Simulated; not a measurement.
# K2Mg8P6, PBE: a self-consistent calculation at fixed positions

Program: an electronic-structure code (development build), plane waves with its own PAW datasets. The cell is a known structure type with other elements put in, at an estimated volume. It was generated, and needn't be a real material.

## Input

Lengths are in Å, energies in eV and positions fractional. Keys for the starting density, mixing and convergence are left out.

```yaml
crystal:
  lattice:
    - [4.428671, 0.0, 0.0]
    - [2.214335, -7.302816, 0.0]
    - [0.0, 0.0, -12.496691]
  atoms:
    - { symbol: K, position: [0.82448, 0.35104, 0.75] }
    - { symbol: K, position: [0.17552, 0.64896, 0.25] }
    - { symbol: Mg, position: [0.17988, 0.64024, 0.94452] }
    - { symbol: Mg, position: [0.82012, 0.35976, 0.44452] }
    - { symbol: Mg, position: [0.82012, 0.35976, 0.05548] }
    - { symbol: Mg, position: [0.17988, 0.64024, 0.55548] }
    - { symbol: Mg, position: [0.53551, 0.92898, 0.87234] }
    - { symbol: Mg, position: [0.46449, 0.07102, 0.37234] }
    - { symbol: Mg, position: [0.46449, 0.07102, 0.12766] }
    - { symbol: Mg, position: [0.53551, 0.92898, 0.62766] }
    - { symbol: P, position: [0.36512, 0.26976, 0.94564] }
    - { symbol: P, position: [0.63488, 0.73024, 0.44564] }
    - { symbol: P, position: [0.63488, 0.73024, 0.05436] }
    - { symbol: P, position: [0.36512, 0.26976, 0.55436] }
    - { symbol: P, position: [0.08984, 0.82032, 0.75] }
    - { symbol: P, position: [0.91016, 0.17968, 0.25] }
kpoints:
  mp_grid: { grid: [4, 3, 2], shift: [0.0, 0.5, 0.5] }
magnetization:
  spin_polarized: false
scf:
  occupations: { method: cold, width: 0.0271 }
  lower_state_search: "off"
hamiltonian:
  pseudopotentials: { kind: paw }
  xc: pbe
basis:
  ecutwfc: 420
```

## Result

- Free energy: -23010.3951 eV per cell, -1438.1497 eV per atom (its zero depends on the PAW datasets)
- Energy extrapolated to zero smearing: -23010.3951 eV per cell
- Valence electrons: 128
- k-points at the start of the run: 7
- Spin: not polarised

Electrons near each atom are the smooth valence density's integral over a sphere (radii in Å: K 1.40, Mg 1.40, P 1.39). The spheres may overlap, only waves up to 11 Å⁻¹ are summed, and the values aren't ionic charges.

| Atom | Electrons |
|---|---|
| K 1 | 7.83 |
| K 2 | 7.83 |
| Mg 3 | 8.89 |
| Mg 4 | 8.89 |
| Mg 5 | 8.89 |
| Mg 6 | 8.89 |
| Mg 7 | 8.86 |
| Mg 8 | 8.86 |
| Mg 9 | 8.86 |
| Mg 10 | 8.86 |
| P 11 | 4.46 |
| P 12 | 4.46 |
| P 13 | 4.46 |
| P 14 | 4.46 |
| P 15 | 4.38 |
| P 16 | 4.38 |

Long-wave Fourier components of the smooth valence density, as its integral over the cell times exp(-iG·r), in electrons:

| h k l | d, Å | Re | Im |
|---|---|---|---|
| 0 1 0 | 7.303 | 1.94 | 0.00 |
| 0 1 1 | 6.305 | -10.2 | 0.00 |
| 0 1 -1 | 6.305 | 10.2 | 0.00 |
| 0 0 2 | 6.248 | 15.7 | 0.00 |
| 0 1 2 | 4.748 | -13.6 | 0.00 |
| 0 1 -2 | 4.748 | -13.6 | 0.00 |
| 1 0 0 | 4.238 | -14.9 | 0.00 |
| 1 1 0 | 4.238 | -14.9 | 0.00 |
| 1 0 1 | 4.014 | -0.17 | 0.00 |
| 1 0 -1 | 4.014 | 0.17 | 0.00 |
| 1 1 1 | 4.014 | 0.17 | 0.00 |
| 1 1 -1 | 4.014 | -0.17 | 0.00 |
| 0 2 0 | 3.651 | -3.95 | 0.00 |
| 0 1 3 | 3.618 | -25.0 | 0.00 |

This state isn't known to be the ground state.
